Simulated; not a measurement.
# Li2Nb2O6, a composed functional: a self-consistent calculation at fixed positions

Program: an electronic-structure code (development build), plane waves with its own PAW datasets. The cell matches entry 2101177 of the Crystallography Open Database, at 0.987 times its volume per atom.

## Input

Lengths are in Å, energies in eV and positions fractional. Keys for the starting density, mixing and convergence are left out.

```yaml
crystal:
  lattice:
    - [5.248772, 0.0, 0.0]
    - [-2.624386, 4.545577, 0.0]
    - [-2.624386, 1.515192, 4.599948]
  atoms:
    - { symbol: Li, position: [0.285, 0.715, 0.855] }
    - { symbol: Li, position: [0.785, 0.215, 0.355] }
    - { symbol: Nb, position: [0.009, 0.991, 0.027] }
    - { symbol: Nb, position: [0.509, 0.491, 0.527] }
    - { symbol: O, position: [0.1397, 0.2466, 0.2499] }
    - { symbol: O, position: [0.7534, 0.6432, 0.2499] }
    - { symbol: O, position: [0.3568, 0.8603, 0.2499] }
    - { symbol: O, position: [0.2534, 0.3603, 0.7499] }
    - { symbol: O, position: [0.8568, 0.7466, 0.7499] }
    - { symbol: O, position: [0.6397, 0.1432, 0.7499] }
kpoints:
  mp_grid: { grid: [3, 3, 2], shift: [0, 0, 0] }
magnetization:
  spin_polarized: false
scf:
  occupations: { method: fermi_dirac }
hamiltonian:
  pseudopotentials: { kind: paw }
  xc:
    exchange: hjs_pbesol
    correlation: pbesol
    exx: { coeff: 0.284, omega: 0.212 }
basis:
  ecutwfc: 420
```

## Result

The hybrid ran on the mesh above. Its free energy and density were then corrected to a 4×4×4 mesh, by adding the change that a PBEsol run showed between the two meshes.

- Free energy: -12826.9531 eV per cell, -1282.6953 eV per atom (its zero depends on the PAW datasets)
- Valence electrons: 68
- k-points at the start of the run: 8
- Spin: not polarised

Electrons near each atom are the smooth valence density's integral over a sphere (radii in Å: Li 1.40, Nb 1.40, O 0.95). The spheres may overlap, only waves up to 11 Å⁻¹ are summed, and the values aren't ionic charges.

| Atom | Electrons |
|---|---|
| Li 1 | 2.92 |
| Li 2 | 2.92 |
| Nb 3 | 12.02 |
| Nb 4 | 12.02 |
| O 5 | 5.81 |
| O 6 | 5.81 |
| O 7 | 5.81 |
| O 8 | 5.81 |
| O 9 | 5.81 |
| O 10 | 5.81 |

Long-wave Fourier components of the smooth valence density, as its integral over the cell times exp(-iG·r), in electrons:

| h k l | d, Å | Re | Im |
|---|---|---|---|
| 0 1 1 | 3.796 | 17.9 | -0.49 |
| 1 0 -1 | 3.796 | 17.9 | 0.49 |
| 1 -1 0 | 3.796 | 17.9 | -0.49 |
| 0 1 -1 | 2.748 | 9.01 | 5.78 |
| 1 0 1 | 2.748 | 9.01 | -5.78 |
| 1 -1 -2 | 2.748 | 9.02 | 5.78 |
| 1 1 0 | 2.624 | 3.54 | 0.00 |
| 2 -1 -1 | 2.624 | 3.55 | 0.00 |
| 1 -2 -1 | 2.624 | 3.55 | 0.00 |
| 0 0 2 | 2.300 | -13.7 | -0.08 |
| 1 1 1 | 2.280 | -16.1 | -0.05 |
| 1 1 -1 | 2.280 | 16.1 | -0.05 |
| 2 -1 0 | 2.280 | 16.1 | 0.05 |
| 2 -1 -2 | 2.280 | -16.1 | 0.05 |

This state isn't known to be the ground state.
